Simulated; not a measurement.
# Cl2O2V2, r2SCAN: a self-consistent calculation at fixed positions

Program: an electronic-structure code (development build), plane waves with its own PAW datasets. The cell is a known structure type with other elements put in, then strained and with its atoms displaced. It was generated, and needn't be a real material.

## Input

Lengths are in Å, energies in eV and positions fractional. Keys for the starting density, mixing and convergence are left out.

```yaml
crystal:
  lattice:
    - [3.728912, 0.028361, -0.032659]
    - [0.028361, 3.698385, 0.007024]
    - [-0.055358, 0.011906, 6.428259]
  atoms:
    - { symbol: Cl, position: [0.029193, 0.499128, 0.617222], spin: 0.0 }
    - { symbol: Cl, position: [0.478418, 0.988946, 0.394254], spin: 0.0 }
    - { symbol: O, position: [0.964027, 0.033295, 0.024188], spin: 0.0 }
    - { symbol: O, position: [0.513391, 0.45421, 0.008003], spin: 0.0 }
    - { symbol: V, position: [0.985762, 0.525204, 0.169964], spin: 2.0 }
    - { symbol: V, position: [0.520782, 0.971329, 0.792438], spin: -2.0 }
kpoints:
  mp_grid: { grid: [5, 5, 3], shift: [0.0, 0.0, 0.0] }
magnetization:
  spin_polarized: true
scf:
  occupations: { method: fermi_dirac, width: 0.0415 }
hamiltonian:
  pseudopotentials: { kind: paw }
  xc: r2scan
total_charge: 1
basis:
  ecutwfc: 500
```

## Result

- Free energy: -9150.0875 eV per cell, -1525.0146 eV per atom (its zero depends on the PAW datasets)
- Energy extrapolated to zero smearing: -9150.0786 eV per cell
- Valence electrons: 51
- k-points at the start of the run: 38
- Spin: collinear
- Total spin moment of the cell: about -3.0 μB

Electrons near each atom are the smooth valence density's integral over a sphere (radii in Å: Cl 1.28, O 0.95, V 1.40). The spheres may overlap, only waves up to 11 Å⁻¹ are summed, and the values aren't ionic charges. The spin moments are the program's own, from other spheres that don't overlap.

| Atom | Electrons | Spin moment, μB |
|---|---|---|
| Cl 1 | 6.13 | 0.10 |
| Cl 2 | 6.13 | 0.12 |
| O 3 | 5.55 | 0.31 |
| O 4 | 5.53 | 0.29 |
| V 5 | 11.69 | -1.44 |
| V 6 | 11.37 | -1.71 |

Long-wave Fourier components of the smooth valence density, as its integral over the cell times exp(-iG·r), in electrons:

| h k l | d, Å | Re | Im |
|---|---|---|---|
| 0 0 1 | 6.428 | 10.6 | 0.20 |
| 1 0 0 | 3.728 | -0.13 | 2.18 |
| 0 1 0 | 3.698 | 0.06 | 0.98 |
| 1 0 -1 | 3.250 | 2.02 | 14.2 |
| 0 0 2 | 3.214 | -1.44 | -4.82 |
| 0 1 1 | 3.211 | -2.34 | 8.60 |
| 1 0 1 | 3.201 | 1.86 | -8.11 |
| 0 1 -1 | 3.200 | -1.66 | -11.4 |
| 1 1 0 | 2.646 | -12.3 | 0.95 |
| 1 -1 0 | 2.606 | -12.1 | 1.04 |
| 1 0 -2 | 2.455 | 1.46 | 14.8 |
| 1 1 -1 | 2.455 | 5.68 | 2.58 |
| 1 1 1 | 2.438 | 6.05 | -0.53 |
| 0 1 2 | 2.430 | -2.18 | 9.83 |

This state isn't known to be the ground state.
